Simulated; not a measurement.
# Mg3O4, RPBE: a self-consistent calculation at fixed positions

Program: an electronic-structure code (development build), plane waves with its own PAW datasets. The cell is a crystal's, with a point defect. It was generated, and needn't be a real material.

## Input

Lengths are in Å, energies in eV and positions fractional. Keys for the starting density, mixing and convergence are left out.

```yaml
crystal:
  lattice:
    - [-2.121088, 0.006064, 2.098112]
    - [2.124629, -4.254225, 2.089525]
    - [2.103985, 4.245708, 2.093137]
  atoms:
    - { symbol: Mg, position: [0.006304, 0.017294, 0.996855] }
    - { symbol: Mg, position: [0.989316, 0.479196, 0.514295] }
    - { symbol: Mg, position: [0.503453, 0.987451, 0.509311] }
    - { symbol: O, position: [0.990913, 0.227641, 0.744755] }
    - { symbol: O, position: [0.979508, 0.748471, 0.243505] }
    - { symbol: O, position: [0.518753, 0.236728, 0.24023] }
    - { symbol: O, position: [0.499594, 0.764293, 0.739456] }
kpoints:
  mp_grid: { grid: [6, 4, 4], shift: [0.0, 0.5, 0.0] }
magnetization:
  spin_polarized: false
scf:
  occupations: { method: fermi_dirac }
  lower_state_search: "off"
hamiltonian:
  pseudopotentials: { kind: paw }
  xc: rpbe
basis:
  ecutwfc: 420
```

## Result

- Free energy: -8059.2673 eV per cell, -1151.3239 eV per atom (its zero depends on the PAW datasets)
- Energy extrapolated to zero smearing: -8059.1428 eV per cell
- Valence electrons: 54
- k-points at the start of the run: 48
- Spin: not polarised

Electrons near each atom are the smooth valence density's integral over a sphere (radii in Å: Mg 1.40, O 0.95). The spheres may overlap, only waves up to 11 Å⁻¹ are summed, and the values aren't ionic charges.

| Atom | Electrons |
|---|---|
| Mg 1 | 9.81 |
| Mg 2 | 9.46 |
| Mg 3 | 9.91 |
| O 4 | 5.63 |
| O 5 | 5.49 |
| O 6 | 5.67 |
| O 7 | 5.70 |

Long-wave Fourier components of the smooth valence density, as its integral over the cell times exp(-iG·r), in electrons:

| h k l | d, Å | Re | Im |
|---|---|---|---|
| 0 1 0 | 4.879 | 10.1 | -1.33 |
| 0 0 1 | 4.867 | -8.28 | 1.47 |
| 0 1 -1 | 4.250 | 7.88 | -1.51 |
| 1 0 0 | 2.983 | 6.90 | 1.72 |
| 0 1 1 | 2.974 | 6.86 | -0.02 |
| 0 2 -1 | 2.561 | -5.83 | -5.45 |
| 1 -1 0 | 2.558 | -6.90 | 1.72 |
| 0 1 -2 | 2.555 | 5.35 | -1.54 |
| 1 0 -1 | 2.551 | 5.92 | -1.20 |
| 1 0 1 | 2.536 | 7.33 | -0.45 |
| 1 1 0 | 2.533 | -6.42 | -2.67 |
| 1 -1 1 | 2.446 | 4.09 | -1.92 |
| 0 2 0 | 2.440 | 3.96 | 0.20 |
| 1 1 -1 | 2.437 | 3.88 | 1.48 |

This state isn't known to be the ground state.
